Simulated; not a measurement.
# Te2AgSb, HSE06 with spin-orbit coupling: a self-consistent calculation at fixed positions

Program: an electronic-structure code (development build), plane waves with its own PAW datasets. The cell is strained, with displaced atoms. It was generated, and needn't be a real material.

## Input

Lengths are in Å, energies in eV and positions fractional. Keys for the starting density, mixing and convergence are left out.

```yaml
crystal:
  lattice:
    - [4.186266, 0.011887, 0.0351]
    - [-2.082838, 3.684088, -0.022041]
    - [-2.032382, 1.215599, 6.987093]
  atoms:
    - { symbol: Te, position: [0.225936, 0.732137, 0.739836] }
    - { symbol: Te, position: [0.74312, 0.248647, 0.24591] }
    - { symbol: Ag, position: [0.525017, 0.513947, 0.511407] }
    - { symbol: Sb, position: [0.009188, 0.019413, 0.007431] }
kpoints:
  mp_grid: { grid: [3, 3, 2], shift: [0, 0, 0] }
magnetization:
  noncollinear: true
  spin_orbit: true
scf:
  occupations: { method: gaussian, width: 0.1026 }
hamiltonian:
  pseudopotentials: { kind: paw_fr }
  xc: hse06
basis:
  ecutwfc: 420
```

## Result

The hybrid ran on the mesh above. Its free energy and density were then corrected to a 5×5×3 mesh, by adding the change that a PBE run showed between the two meshes.

- Free energy: -28044.3611 eV per cell, -7011.0903 eV per atom (its zero depends on the PAW datasets)
- Valence electrons: 66
- k-points at the start of the run: 10
- Spin: spinor wavefunctions, with every site's spin moment under 0.01 μB

Electrons near each atom are the smooth valence density's integral over a sphere (radii in Å: Te 1.40, Ag 1.40, Sb 1.40). The spheres may overlap, only waves up to 11 Å⁻¹ are summed, and the values aren't ionic charges.

| Atom | Electrons |
|---|---|
| Te 1 | 14.12 |
| Te 2 | 14.12 |
| Ag 3 | 18.00 |
| Sb 4 | 12.95 |

Long-wave Fourier components of the smooth valence density, as the integral over the cell of the density times exp(-iG·r), in electrons:

| h k l | d, Å | Re | Im |
|---|---|---|---|
| 0 0 1 | 7.005 | -4.73 | 0.64 |
| 0 1 0 | 3.636 | -5.27 | 0.00 |
| 1 0 0 | 3.604 | -2.79 | 1.79 |
| 1 -1 -1 | 3.570 | -3.79 | 1.05 |
| 0 0 2 | 3.503 | 2.53 | -4.81 |
| 0 1 1 | 3.479 | 2.49 | -6.07 |
| 1 -1 0 | 3.450 | 2.61 | -1.11 |
| 1 0 -1 | 3.434 | 2.63 | -2.39 |
| 0 1 -1 | 3.023 | 40.4 | -0.57 |
| 1 0 1 | 3.016 | 39.7 | -1.16 |
| 1 -1 -2 | 2.966 | 39.6 | 1.32 |
| 1 -1 1 | 2.770 | -3.21 | 1.85 |
| 0 1 2 | 2.770 | -2.02 | 1.23 |
| 1 0 -2 | 2.738 | -3.95 | 0.46 |

This state isn't known to be the ground state.
